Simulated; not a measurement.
# CuN2Ca2Cl2, PBE: a self-consistent calculation at fixed positions

Program: an electronic-structure code (development build), plane waves with its own PAW datasets. The cell is a known structure type with other elements put in, then strained and with its atoms displaced. It was generated, and needn't be a real material.

## Input

Lengths are in Å, energies in eV and positions fractional. Keys for the starting density, mixing and convergence are left out.

```yaml
crystal:
  lattice:
    - [-0.000523, 4.005451, -0.00094]
    - [4.006714, -0.000523, 0.00098]
    - [2.001197, 2.004285, -7.757797]
  atoms:
    - { symbol: Cu, position: [0.018236, 0.03777, 0.006725] }
    - { symbol: "N", position: [0.464412, 0.992904, 0.0212] }
    - { symbol: "N", position: [0.96596, 0.501106, 0.998649] }
    - { symbol: Ca, position: [0.310813, 0.43788, 0.222351] }
    - { symbol: Ca, position: [0.631459, 0.617681, 0.770552] }
    - { symbol: Cl, position: [0.195842, 0.204208, 0.629526] }
    - { symbol: Cl, position: [0.760093, 0.812268, 0.393513] }
kpoints:
  mp_grid: { grid: [5, 5, 3], shift: [0.0, 0.0, 0.5] }
magnetization:
  spin_polarized: false
scf:
  occupations: { method: fermi_dirac }
  lower_state_search: "off"
hamiltonian:
  pseudopotentials: { kind: paw }
  xc: pbe
basis:
  ecutwfc: 420
```

## Result

- Free energy: -13191.4059 eV per cell, -1884.4866 eV per atom (its zero depends on the PAW datasets)
- Energy extrapolated to zero smearing: -13191.3367 eV per cell
- Valence electrons: 63
- k-points at the start of the run: 38
- Spin: not polarised

Electrons near each atom are the smooth valence density's integral over a sphere (radii in Å: Cu 1.40, N 1.02, Ca 1.40, Cl 1.28). The spheres may overlap, only waves up to 11 Å⁻¹ are summed, and the values aren't ionic charges.

| Atom | Electrons |
|---|---|
| Cu 1 | 19.12 |
| N 2 | 4.67 |
| N 3 | 4.65 |
| Ca 4 | 8.43 |
| Ca 5 | 8.37 |
| Cl 6 | 6.23 |
| Cl 7 | 6.23 |

Long-wave Fourier components of the smooth valence density, as its integral over the cell times exp(-iG·r), in electrons:

| h k l | d, Å | Re | Im |
|---|---|---|---|
| 0 0 1 | 7.758 | 20.9 | -0.64 |
| 0 1 0 | 3.880 | 7.34 | -1.68 |
| 0 1 1 | 3.879 | 10.2 | -3.88 |
| 0 0 2 | 3.879 | 11.8 | -3.03 |
| 1 0 1 | 3.879 | 8.34 | -4.13 |
| 1 0 0 | 3.878 | 10.6 | -2.91 |
| 0 1 -1 | 3.168 | 12.2 | -3.23 |
| 1 0 2 | 3.167 | 9.88 | -1.20 |
| 0 1 2 | 3.167 | 14.6 | -5.11 |
| 1 0 -1 | 3.166 | 17.5 | -1.53 |
| 1 -1 0 | 2.833 | 22.9 | 4.99 |
| 1 1 1 | 2.832 | 23.5 | -6.21 |
| 1 -1 1 | 2.662 | 9.15 | 1.92 |
| 1 -1 -1 | 2.661 | 0.17 | -1.55 |

This state isn't known to be the ground state.
